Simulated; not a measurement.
# Mn2Sb2, PBE with spin-orbit coupling: a self-consistent calculation at fixed positions

Program: an electronic-structure code (development build), plane waves with its own PAW datasets. The cell matches entry 1538893 of the Crystallography Open Database, at 1.041 times its volume per atom.

## Input

Lengths are in Å, energies in eV and positions fractional. Keys for the starting density, mixing and convergence are left out.

```yaml
crystal:
  lattice:
    - [4.17612383, 0.0, 0.0]
    - [-2.08806191, 3.6166246, 0.0]
    - [0.0, 0.0, 5.81819193]
  atoms:
    - { symbol: Mn, position: [0.0, 0.0, 0.0], spin: 4.5, spin_axis: [1.0, 0.0, 0.0] }
    - { symbol: Mn, position: [0.0, 0.0, 0.5], spin: 4.5, spin_axis: [1.0, 0.0, 0.0] }
    - { symbol: Sb, position: [0.3333, 0.6667, 0.25] }
    - { symbol: Sb, position: [0.6666, 0.3333, 0.75] }
kpoints:
  mp_grid: { grid: [5, 5, 3], shift: [0.0, 0.0, 0.5] }
magnetization:
  noncollinear: true
  spin_orbit: true
scf:
  occupations: { method: gaussian, width: 0.2461 }
hamiltonian:
  pseudopotentials: { kind: paw_fr }
  xc: pbe
basis:
  ecutwfc: 420
```

## Result

- Free energy: -20771.7550 eV per cell, -5192.9387 eV per atom (its zero depends on the PAW datasets)
- Energy extrapolated to zero smearing: -20771.7253 eV per cell
- Valence electrons: 60
- k-points at the start of the run: 22
- Spin: spinor wavefunctions
- Total spin moment of the cell: about (6.7, 0.0, 0.0) μB

Electrons near each atom are the smooth valence density's integral over a sphere (radii in Å: Mn 1.40, Sb 1.40). The spheres may overlap, only waves up to 11 Å⁻¹ are summed, and the values aren't ionic charges. The spin moments are the program's own, under a smooth weight round each atom that overlaps its neighbours', so an atom can show some of a neighbour's spin and they needn't add up to the total.

| Atom | Electrons | Spin moment (x, y, z), μB |
|---|---|---|
| Mn 1 | 14.19 | 3.18, 0.00, 0.00 |
| Mn 2 | 14.19 | 3.18, 0.00, 0.00 |
| Sb 3 | 13.15 | -0.09, 0.00, 0.00 |
| Sb 4 | 13.15 | -0.09, 0.00, 0.00 |

Long-wave Fourier components of the smooth valence density, as its integral over the cell times exp(-iG·r), in electrons:

| h k l | d, Å | Re | Im |
|---|---|---|---|
| 1 0 0 | 3.617 | 12.7 | 0.00 |
| 1 -1 0 | 3.617 | 12.7 | 0.00 |
| 0 1 0 | 3.617 | 12.7 | 0.00 |
| 1 0 1 | 3.072 | -15.6 | 0.00 |
| 1 0 -1 | 3.072 | 15.6 | 0.00 |
| 1 -1 1 | 3.072 | 15.6 | 0.00 |
| 1 -1 -1 | 3.072 | -15.6 | 0.00 |
| 0 1 1 | 3.072 | 15.6 | 0.00 |
| 0 1 -1 | 3.072 | -15.6 | 0.00 |
| 0 0 2 | 2.909 | 2.92 | 0.00 |
| 1 0 2 | 2.267 | 23.5 | 0.00 |
| 1 0 -2 | 2.267 | 23.5 | 0.00 |
| 1 -1 2 | 2.267 | 23.5 | 0.00 |
| 1 -1 -2 | 2.267 | 23.5 | 0.00 |

This state isn't known to be the ground state.
